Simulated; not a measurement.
# Si8Ru8Er4, PBE: a self-consistent calculation at fixed positions

Program: an electronic-structure code (development build), plane waves with its own PAW datasets. The cell is a slab in vacuum. It was generated, and needn't be a real material.

## Input

Lengths are in Å, energies in eV and positions fractional. Keys for the starting density, mixing and convergence are left out.

```yaml
crystal:
  lattice:
    - [5.84623, 0.0, 0.0]
    - [1.34215, 3.831916, 0.0]
    - [0.0, 0.0, 23.589428]
  atoms:
    - { symbol: Si, position: [0.434389, 0.189622, 0.141828] }
    - { symbol: Si, position: [0.715185, 0.050486, 0.305182] }
    - { symbol: Si, position: [0.052039, 0.919675, 0.462563] }
    - { symbol: Si, position: [0.328614, 0.734776, 0.628498] }
    - { symbol: Si, position: [0.751603, 0.591139, 0.028403] }
    - { symbol: Si, position: [0.028762, 0.457502, 0.173494] }
    - { symbol: Si, position: [0.366103, 0.274359, 0.343571] }
    - { symbol: Si, position: [0.565583, 0.116222, 0.50306] }
    - { symbol: Ru, position: [0.670739, 0.663448, 0.121832] }
    - { symbol: Ru, position: [0.036197, 0.437493, 0.279259] }
    - { symbol: Ru, position: [0.172224, 0.318559, 0.444023] }
    - { symbol: Ru, position: [0.507727, 0.109068, 0.602869] }
    - { symbol: Ru, position: [0.539363, 0.158008, 0.035209] }
    - { symbol: Ru, position: [0.862232, 0.003689, 0.204658] }
    - { symbol: Ru, position: [0.14984, 0.91733, 0.368527] }
    - { symbol: Ru, position: [0.327978, 0.735931, 0.5147] }
    - { symbol: Er, position: [0.125932, 0.948527, 0.082716] }
    - { symbol: Er, position: [0.392232, 0.791686, 0.24064] }
    - { symbol: Er, position: [0.724378, 0.551657, 0.402143] }
    - { symbol: Er, position: [0.922877, 0.477561, 0.553102] }
kpoints:
  mp_grid: { grid: [3, 5, 1], shift: [0.0, 0.0, 0.0] }
magnetization:
  spin_polarized: false
scf:
  occupations: { method: fermi_dirac }
  lower_state_search: "off"
hamiltonian:
  pseudopotentials: { kind: paw }
  xc: pbe
basis:
  ecutwfc: 420
```

## Result

- Free energy: -100462.7474 eV per cell, -5023.1374 eV per atom (its zero depends on the PAW datasets)
- Energy extrapolated to zero smearing: -100461.5064 eV per cell
- Valence electrons: 248
- k-points at the start of the run: 8
- Spin: not polarised

Electrons near each atom are the smooth valence density's integral over a sphere (radii in Å: Si 1.40, Ru 1.40, Er 1.40). The spheres may overlap, only waves up to 11 Å⁻¹ are summed, and the values aren't ionic charges.

| Atom | Electrons |
|---|---|
| Si 1 | 3.86 |
| Si 2 | 3.59 |
| Si 3 | 5.49 |
| Si 4 | 3.42 |
| Si 5 | 3.75 |
| Si 6 | 4.12 |
| Si 7 | 4.05 |
| Si 8 | 3.68 |
| Ru 9 | 15.54 |
| Ru 10 | 15.18 |
| Ru 11 | 15.86 |
| Ru 12 | 15.25 |
| Ru 13 | 15.17 |
| Ru 14 | 15.32 |
| Ru 15 | 15.45 |
| Ru 16 | 15.65 |
| Er 17 | 20.01 |
| Er 18 | 20.03 |
| Er 19 | 20.07 |
| Er 20 | 19.98 |

Long-wave Fourier components of the smooth valence density, as its integral over the cell times exp(-iG·r), in electrons:

| h k l | d, Å | Re | Im |
|---|---|---|---|
| 0 0 1 | 23.589 | -49.6 | -102 |
| 0 0 2 | 11.795 | 33.6 | -35.3 |
| 0 0 3 | 7.863 | -15.7 | -6.33 |
| 0 0 4 | 5.897 | -1.53 | -28.9 |
| 1 0 0 | 5.518 | 5.66 | -10.1 |
| 1 0 1 | 5.373 | -17.2 | -2.47 |
| 1 0 -1 | 5.373 | -7.88 | 28.6 |
| 1 0 2 | 4.998 | 5.53 | 14.0 |
| 1 0 -2 | 4.998 | -13.5 | -17.6 |
| 0 0 5 | 4.718 | 16.2 | -19.0 |
| 1 0 3 | 4.517 | -9.37 | -7.94 |
| 1 0 -3 | 4.517 | -12.0 | 4.86 |
| 1 0 4 | 4.029 | -10.8 | -23.2 |
| 1 0 -4 | 4.029 | 7.26 | -15.0 |

This state isn't known to be the ground state.
